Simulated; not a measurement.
# SnIr2, a composed functional: a self-consistent calculation at fixed positions

Program: an electronic-structure code (development build), plane waves with its own PAW datasets. The cell is a known structure type with other elements put in, at an estimated volume. It was generated, and needn't be a real material.

## Input

Lengths are in Å, energies in eV and positions fractional. Keys for the starting density, mixing and convergence are left out.

```yaml
crystal:
  lattice:
    - [0.0, 2.939106, 2.939106]
    - [2.939106, 0.0, 2.939106]
    - [2.939106, 2.939106, 0.0]
  atoms:
    - { symbol: Sn, position: [0.0, 0.0, 0.0] }
    - { symbol: Ir, position: [0.25, 0.25, 0.25] }
    - { symbol: Ir, position: [0.75, 0.75, 0.75] }
kpoints:
  mp_grid: { grid: [5, 5, 5], shift: [0.0, 0.0, 0.0] }
magnetization:
  spin_polarized: false
scf:
  occupations: { method: fermi_dirac, width: 0.1284 }
  lower_state_search: "off"
hamiltonian:
  pseudopotentials: { kind: paw }
  xc:
    exchange: { pbe: { weight: 1.0, kappa: 0.474, mu: 0.208 } }
    correlation: lyp
basis:
  ecutwfc: 420
```

## Result

- Free energy: -29775.2876 eV per cell, -9925.0959 eV per atom (its zero depends on the PAW datasets)
- Energy extrapolated to zero smearing: -29775.2287 eV per cell
- Valence electrons: 48
- k-points at the start of the run: 10
- Spin: not polarised

Electrons near each atom are the smooth valence density's integral over a sphere (radii in Å: Sn 1.40, Ir 1.40). The spheres may overlap, only waves up to 11 Å⁻¹ are summed, and the values aren't ionic charges.

| Atom | Electrons |
|---|---|
| Sn 1 | 13.12 |
| Ir 2 | 16.20 |
| Ir 3 | 16.20 |

Long-wave Fourier components of the smooth valence density, as its integral over the cell times exp(-iG·r), in electrons:

| h k l | d, Å | Re | Im |
|---|---|---|---|
| 0 0 1 | 3.394 | 8.97 | 0.00 |
| 0 1 0 | 3.394 | 8.97 | 0.00 |
| 1 0 0 | 3.394 | 8.97 | 0.00 |
| 1 1 1 | 3.394 | 8.97 | 0.00 |
| 0 1 1 | 2.939 | -11.5 | 0.00 |
| 1 0 1 | 2.939 | -11.5 | 0.00 |
| 1 1 0 | 2.939 | -11.5 | 0.00 |
| 0 1 -1 | 2.078 | 17.7 | 0.00 |
| 1 0 -1 | 2.078 | 17.7 | 0.00 |
| 1 1 2 | 2.078 | 17.7 | 0.00 |
| 1 2 1 | 2.078 | 17.7 | 0.00 |
| 1 -1 0 | 2.078 | 17.7 | 0.00 |
| 2 1 1 | 2.078 | 17.7 | 0.00 |
| 0 1 2 | 1.772 | 4.29 | 0.00 |

This state isn't known to be the ground state.
